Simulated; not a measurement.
# Mn2Ti2O6, r2SCAN: a self-consistent calculation at fixed positions

Program: an electronic-structure code (development build), plane waves with its own PAW datasets. The cell is disordered. It was generated, and needn't be a real material. It carries a charge of -1 e.

## Input

Lengths are in Å, energies in eV and positions fractional. Keys for the starting density, mixing and convergence are left out.

```yaml
crystal:
  lattice:
    - [5.564752, -0.091979, 0.459752]
    - [0.500277, 4.803167, -0.185183]
    - [-0.008946, 0.010562, 4.521641]
  atoms:
    - { symbol: Mn, position: [0.208261, 0.157022, 0.678471] }
    - { symbol: Mn, position: [0.848177, 0.422572, 0.416742] }
    - { symbol: Ti, position: [0.018066, 0.686615, 0.907486] }
    - { symbol: Ti, position: [0.614915, 0.129044, 0.9973] }
    - { symbol: O, position: [0.20159, 0.15034, 0.185541] }
    - { symbol: O, position: [0.455631, 0.407249, 0.423869] }
    - { symbol: O, position: [0.019775, 0.891517, 0.384334] }
    - { symbol: O, position: [0.715839, 0.917928, 0.51598] }
    - { symbol: O, position: [0.578234, 0.630263, 0.052463] }
    - { symbol: O, position: [0.301012, 0.68456, 0.26808] }
kpoints:
  mp_grid: { grid: [3, 4, 4], shift: [0.0, 0.5, 0.5] }
magnetization:
  spin_polarized: false
scf:
  occupations: { method: fermi_dirac }
  lower_state_search: "off"
hamiltonian:
  pseudopotentials: { kind: paw }
  xc: r2scan
total_charge: -1
basis:
  ecutwfc: 500
```

## Result

- Free energy: -16199.0152 eV per cell, -1619.9015 eV per atom (its zero depends on the PAW datasets)
- Energy extrapolated to zero smearing: -16198.8311 eV per cell
- Valence electrons: 91
- k-points at the start of the run: 24
- Spin: not polarised

Electrons near each atom are the smooth valence density's integral over a sphere (radii in Å: Mn 1.40, Ti 1.40, O 0.95). The spheres may overlap, only waves up to 11 Å⁻¹ are summed, and the values aren't ionic charges.

| Atom | Electrons |
|---|---|
| Mn 1 | 14.35 |
| Mn 2 | 14.18 |
| Ti 3 | 10.64 |
| Ti 4 | 10.54 |
| O 5 | 5.54 |
| O 6 | 5.52 |
| O 7 | 5.53 |
| O 8 | 5.50 |
| O 9 | 5.51 |
| O 10 | 5.46 |

Long-wave Fourier components of the smooth valence density, as the integral over the cell of the density times exp(-iG·r), in electrons:

| h k l | d, Å | Re | Im |
|---|---|---|---|
| 1 0 0 | 5.545 | 7.55 | -1.15 |
| 0 1 0 | 4.811 | 0.20 | -7.33 |
| 0 0 1 | 4.503 | -6.57 | -6.63 |
| 1 1 0 | 3.801 | -4.85 | -2.27 |
| 1 0 1 | 3.648 | -2.46 | 3.35 |
| 1 -1 0 | 3.487 | 3.52 | -13.3 |
| 0 1 -1 | 3.361 | -0.57 | -1.02 |
| 1 0 -1 | 3.361 | -12.9 | -4.97 |
| 0 1 1 | 3.219 | 7.75 | 16.4 |
| 1 1 1 | 2.938 | -4.00 | -1.06 |
| 1 -1 1 | 2.877 | -4.52 | 4.91 |
| 1 1 -1 | 2.872 | 2.76 | 24.0 |
| 2 0 0 | 2.773 | -4.83 | -7.89 |
| 1 -1 -1 | 2.651 | -9.30 | -5.95 |

This state isn't known to be the ground state. Spin polarisation was switched off, and a magnetic state may lie much lower.
